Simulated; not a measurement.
# Cl8Pa2, Hartree-Fock: a self-consistent calculation at fixed positions

Program: an electronic-structure code (development build), plane waves with its own PAW datasets. The cell matches entry 4031206 of the Crystallography Open Database, at 0.981 times its volume per atom.

## Input

Lengths are in Å, energies in eV and positions fractional. Keys for the starting density, mixing and convergence are left out.

```yaml
crystal:
  lattice:
    - [-4.162386, 4.162386, 3.717179]
    - [4.162386, -4.162386, 3.717179]
    - [4.162386, 4.162386, -3.717179]
  atoms:
    - { symbol: Cl, position: [0.352, 0.795, 0.557] }
    - { symbol: Cl, position: [0.795, 0.738, 0.443] }
    - { symbol: Cl, position: [0.738, 0.795, 0.943] }
    - { symbol: Cl, position: [0.795, 0.352, 0.057] }
    - { symbol: Cl, position: [0.648, 0.205, 0.443] }
    - { symbol: Cl, position: [0.205, 0.648, 0.943] }
    - { symbol: Cl, position: [0.262, 0.205, 0.057] }
    - { symbol: Cl, position: [0.205, 0.262, 0.557] }
    - { symbol: Pa, position: [0.125, 0.875, 0.25] }
    - { symbol: Pa, position: [0.875, 0.125, 0.75] }
kpoints:
  mp_grid: { grid: [2, 2, 2], shift: [0, 0, 0] }
magnetization:
  spin_polarized: false
scf:
  occupations: { method: fermi_dirac }
hamiltonian:
  pseudopotentials: { kind: paw }
  xc: hf
basis:
  ecutwfc: 420
```

## Result

The hybrid ran on the mesh above. Its free energy and density were then corrected to a 3×3×3 mesh, by adding the change that a PBE run showed between the two meshes.

- Free energy: -35504.9394 eV per cell, -3550.4939 eV per atom (its zero depends on the PAW datasets)
- Valence electrons: 82
- k-points at the start of the run: 4
- Spin: not polarised

Electrons near each atom are the smooth valence density's integral over a sphere (radii in Å: Cl 1.28, Pa 1.40). The spheres may overlap, only waves up to 11 Å⁻¹ are summed, and the values aren't ionic charges.

| Atom | Electrons |
|---|---|
| Cl 1 | 6.36 |
| Cl 2 | 6.36 |
| Cl 3 | 6.36 |
| Cl 4 | 6.36 |
| Cl 5 | 6.36 |
| Cl 6 | 6.36 |
| Cl 7 | 6.36 |
| Cl 8 | 6.36 |
| Pa 9 | 9.33 |
| Pa 10 | 9.33 |

Long-wave Fourier components of the smooth valence density, as its integral over the cell times exp(-iG·r), in electrons:

| h k l | d, Å | Re | Im |
|---|---|---|---|
| 0 1 0 | 5.545 | 11.2 | 0.00 |
| 0 1 -1 | 5.545 | -11.2 | 0.00 |
| 1 0 0 | 5.545 | 11.2 | 0.00 |
| 1 0 -1 | 5.545 | 11.2 | 0.00 |
| 1 -1 1 | 4.162 | -18.5 | 0.00 |
| 1 -1 -1 | 4.162 | 18.5 | 0.00 |
| 0 1 1 | 3.329 | -1.31 | 0.00 |
| 0 1 -2 | 3.329 | 1.31 | 0.00 |
| 1 0 1 | 3.329 | 1.31 | 0.00 |
| 1 0 -2 | 3.329 | 1.31 | 0.00 |
| 1 -2 0 | 3.329 | 1.31 | 0.00 |
| 1 -2 1 | 3.329 | 1.31 | 0.00 |
| 2 -1 0 | 3.329 | 1.31 | 0.00 |
| 2 -1 -1 | 3.329 | -1.31 | 0.00 |

This state isn't known to be the ground state.
